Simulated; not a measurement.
# RhTi, LDA with spin-orbit coupling: a self-consistent calculation at fixed positions

Program: an electronic-structure code (development build), plane waves with its own PAW datasets. The cell is a known structure type with other elements put in, then strained and with its atoms displaced. It was generated, and needn't be a real material.

## Input

Lengths are in Å, energies in eV and positions fractional. Keys for the starting density, mixing and convergence are left out.

```yaml
crystal:
  lattice:
    - [3.10145, 0.026812, 0.001909]
    - [0.026812, 3.102146, -0.036047]
    - [0.001909, -0.036047, 3.00062]
  atoms:
    - { symbol: Rh, position: [0.9792, 0.017014, 0.984182], spin: 1, spin_axis: [0.00064, -0.01201, 0.99993] }
    - { symbol: Ti, position: [0.500963, 0.519797, 0.499629], spin: 1, spin_axis: [0.00064, -0.01201, 0.99993] }
kpoints:
  mp_grid: { grid: [6, 6, 6], shift: [0.0, 0.0, 0.0] }
magnetization:
  noncollinear: true
  spin_orbit: true
scf:
  occupations: { method: fermi_dirac }
hamiltonian:
  pseudopotentials: { kind: paw_fr }
  xc: lda
basis:
  ecutwfc: 420
```

## Result

- Free energy: -8732.2360 eV per cell, -4366.1180 eV per atom (its zero depends on the PAW datasets)
- Energy extrapolated to zero smearing: -8732.1972 eV per cell
- Valence electrons: 29
- k-points at the start of the run: 216
- Spin: spinor wavefunctions, with every site's spin moment under 0.01 μB

Electrons near each atom are the smooth valence density's integral over a sphere (radii in Å: Rh 1.40, Ti 1.40). The spheres may overlap, only waves up to 11 Å⁻¹ are summed, and the values aren't ionic charges.

| Atom | Electrons |
|---|---|
| Rh 1 | 16.49 |
| Ti 2 | 11.19 |

Long-wave Fourier components of the smooth valence density, as its integral over the cell times exp(-iG·r), in electrons:

| h k l | d, Å | Re | Im |
|---|---|---|---|
| 0 1 0 | 3.101 | 3.52 | -0.24 |
| 1 0 0 | 3.101 | 3.43 | 1.50 |
| 0 0 1 | 3.000 | 3.37 | 1.06 |
| 1 1 0 | 2.212 | 13.0 | -0.52 |
| 0 1 -1 | 2.182 | 12.6 | -2.21 |
| 1 -1 0 | 2.174 | 12.5 | 2.38 |
| 1 0 1 | 2.158 | 12.5 | 1.67 |
| 1 0 -1 | 2.155 | 12.6 | 0.19 |
| 0 1 1 | 2.131 | 12.4 | -0.68 |
| 1 1 -1 | 1.794 | 1.38 | 0.13 |
| 1 -1 1 | 1.775 | 1.05 | 1.28 |
| 1 1 1 | 1.767 | 1.29 | 1.16 |
| 1 -1 -1 | 1.746 | 1.23 | 0.26 |
| 0 2 0 | 1.551 | 7.04 | -1.64 |

This state isn't known to be the ground state.
